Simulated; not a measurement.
# C2H5, PBE: a self-consistent calculation at fixed positions

Program: an electronic-structure code (development build), plane waves with its own PAW datasets. The system is an isolated atom, molecule or cluster in a periodic box.

## Input

Lengths are in Å, energies in eV and positions fractional. Keys for the starting density, mixing and convergence are left out.

```yaml
crystal:
  lattice:
    - [12.014754, 0.0, 0.0]
    - [0.0, 12.301624, 0.0]
    - [0.0, 0.0, 11.383212]
  atoms:
    - { symbol: C, position: [0.476797341, 0.550672428, 0.44459724], spin: 1.0 }
    - { symbol: C, position: [0.5233891, 0.444878148, 0.491347614] }
    - { symbol: H, position: [0.390534345, 0.54592565, 0.418877391] }
    - { symbol: H, position: [0.479359276, 0.620165275, 0.515356954] }
    - { symbol: H, position: [0.486480292, 0.379834725, 0.453114411] }
    - { symbol: H, position: [0.609465655, 0.440875604, 0.478214948] }
    - { symbol: H, position: [0.510974901, 0.438246245, 0.581122609] }
kpoints:
  mp_grid: { grid: [1, 1, 1], shift: [0.0, 0.0, 0.0] }
magnetization:
  spin_polarized: true
scf:
  occupations: { method: fermi_dirac }
hamiltonian:
  pseudopotentials: { kind: paw }
  xc: pbe
basis:
  ecutwfc: 420
```

## Result

- Free energy: -580.0310 eV per cell, -82.8616 eV per atom (its zero depends on the PAW datasets)
- Energy extrapolated to zero smearing: -580.0310 eV per cell
- Valence electrons: 13
- k-points at the start of the run: 1
- Spin: collinear
- Total spin moment of the cell: about 1.0 μB

Electrons near each atom are the smooth valence density's integral over a sphere (radii in Å: C 1.06, H 0.66). The spheres may overlap, only waves up to 11 Å⁻¹ are summed, and the values aren't ionic charges. The spin moments are the program's own, from other spheres that don't overlap.

| Atom | Electrons | Spin moment, μB |
|---|---|---|
| C 1 | 4.16 | 0.17 |
| C 2 | 4.84 | 0.00 |
| H 3 | 0.89 | 0.00 |
| H 4 | 0.78 | 0.00 |
| H 5 | 0.98 | 0.00 |
| H 6 | 0.93 | 0.01 |
| H 7 | 0.94 | 0.02 |

Long-wave Fourier components of the smooth valence density, as its integral over the cell times exp(-iG·r), in electrons:

| h k l | d, Å | Re | Im |
|---|---|---|---|
| 0 1 0 | 12.302 | -11.5 | -0.50 |
| 1 0 0 | 12.015 | -12.1 | -0.12 |
| 0 0 1 | 11.383 | -12.0 | -1.90 |
| 1 1 0 | 8.595 | 11.4 | 0.57 |
| 1 -1 0 | 8.595 | 9.85 | -0.39 |
| 0 1 1 | 8.355 | 11.0 | 2.24 |
| 0 1 -1 | 8.355 | 10.2 | -1.17 |
| 1 0 1 | 8.263 | 10.8 | 1.71 |
| 1 0 -1 | 8.263 | 11.5 | -1.67 |
| 1 1 1 | 6.859 | -10.5 | -2.16 |
| 1 1 -1 | 6.859 | -10.6 | 1.15 |
| 1 -1 1 | 6.859 | -8.39 | -0.88 |
| 1 -1 -1 | 6.859 | -9.80 | 1.88 |
| 0 2 0 | 6.151 | 7.69 | 0.86 |

This state isn't known to be the ground state.
